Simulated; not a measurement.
# Sb4Rb4Cr2, r2SCAN: a self-consistent calculation at fixed positions

Program: an electronic-structure code (development build), plane waves with its own PAW datasets. The cell is a known structure type with other elements put in, at an estimated volume. It was generated, and needn't be a real material.

## Input

Lengths are in Å, energies in eV and positions fractional. Keys for the starting density, mixing and convergence are left out.

```yaml
crystal:
  lattice:
    - [0.0, 0.0, 6.954524]
    - [7.621546, 0.0, 0.0]
    - [3.810773, 7.242308, -3.477262]
  atoms:
    - { symbol: Sb, position: [0.8948, 0.2984, 0.7896] }
    - { symbol: Sb, position: [0.1052, 0.7016, 0.2104] }
    - { symbol: Sb, position: [0.6052, 0.088, 0.2104] }
    - { symbol: Sb, position: [0.3948, 0.912, 0.7896] }
    - { symbol: Rb, position: [0.1451, 0.1845, 0.2902] }
    - { symbol: Rb, position: [0.8549, 0.8155, 0.7098] }
    - { symbol: Rb, position: [0.3549, 0.4747, 0.7098] }
    - { symbol: Rb, position: [0.6451, 0.5253, 0.2902] }
    - { symbol: Cr, position: [0.25, 0.0, 0.0] }
    - { symbol: Cr, position: [0.75, 0.0, 0.0] }
kpoints:
  mp_grid: { grid: [3, 3, 3], shift: [0.0, 0.0, 0.0] }
magnetization:
  spin_polarized: false
scf:
  occupations: { method: fermi_dirac }
  lower_state_search: "off"
hamiltonian:
  pseudopotentials: { kind: paw }
  xc: r2scan
basis:
  ecutwfc: 500
```

## Result

- Free energy: -45874.2534 eV per cell, -4587.4253 eV per atom (its zero depends on the PAW datasets)
- Energy extrapolated to zero smearing: -45874.1823 eV per cell
- Valence electrons: 124
- k-points at the start of the run: 8
- Spin: not polarised

Electrons near each atom are the smooth valence density's integral over a sphere (radii in Å: Sb 1.40, Rb 1.40, Cr 1.40). The spheres may overlap, only waves up to 11 Å⁻¹ are summed, and the values aren't ionic charges.

| Atom | Electrons |
|---|---|
| Sb 1 | 13.14 |
| Sb 2 | 13.14 |
| Sb 3 | 13.14 |
| Sb 4 | 13.14 |
| Rb 5 | 7.47 |
| Rb 6 | 7.47 |
| Rb 7 | 7.47 |
| Rb 8 | 7.47 |
| Cr 9 | 12.99 |
| Cr 10 | 12.99 |

Long-wave Fourier components of the smooth valence density, as its integral over the cell times exp(-iG·r), in electrons:

| h k l | d, Å | Re | Im |
|---|---|---|---|
| 0 0 1 | 7.242 | 31.7 | 0.00 |
| 0 1 0 | 6.745 | 31.6 | 0.00 |
| 0 1 1 | 6.745 | 31.6 | 0.00 |
| 1 1 1 | 4.190 | 21.1 | 0.00 |
| 1 1 -1 | 4.190 | -21.1 | 0.00 |
| 1 -1 0 | 4.190 | -21.1 | 0.00 |
| 1 -1 -2 | 4.190 | 21.1 | 0.00 |
| 0 1 2 | 4.079 | 25.6 | 0.00 |
| 0 1 -1 | 4.079 | 25.6 | 0.00 |
| 0 2 1 | 3.811 | -22.5 | 0.00 |
| 0 0 2 | 3.621 | -33.2 | 0.00 |
| 2 0 -1 | 3.477 | 39.3 | 0.00 |
| 0 2 0 | 3.372 | 15.2 | 0.00 |
| 0 2 2 | 3.372 | 15.2 | 0.00 |

This state isn't known to be the ground state.
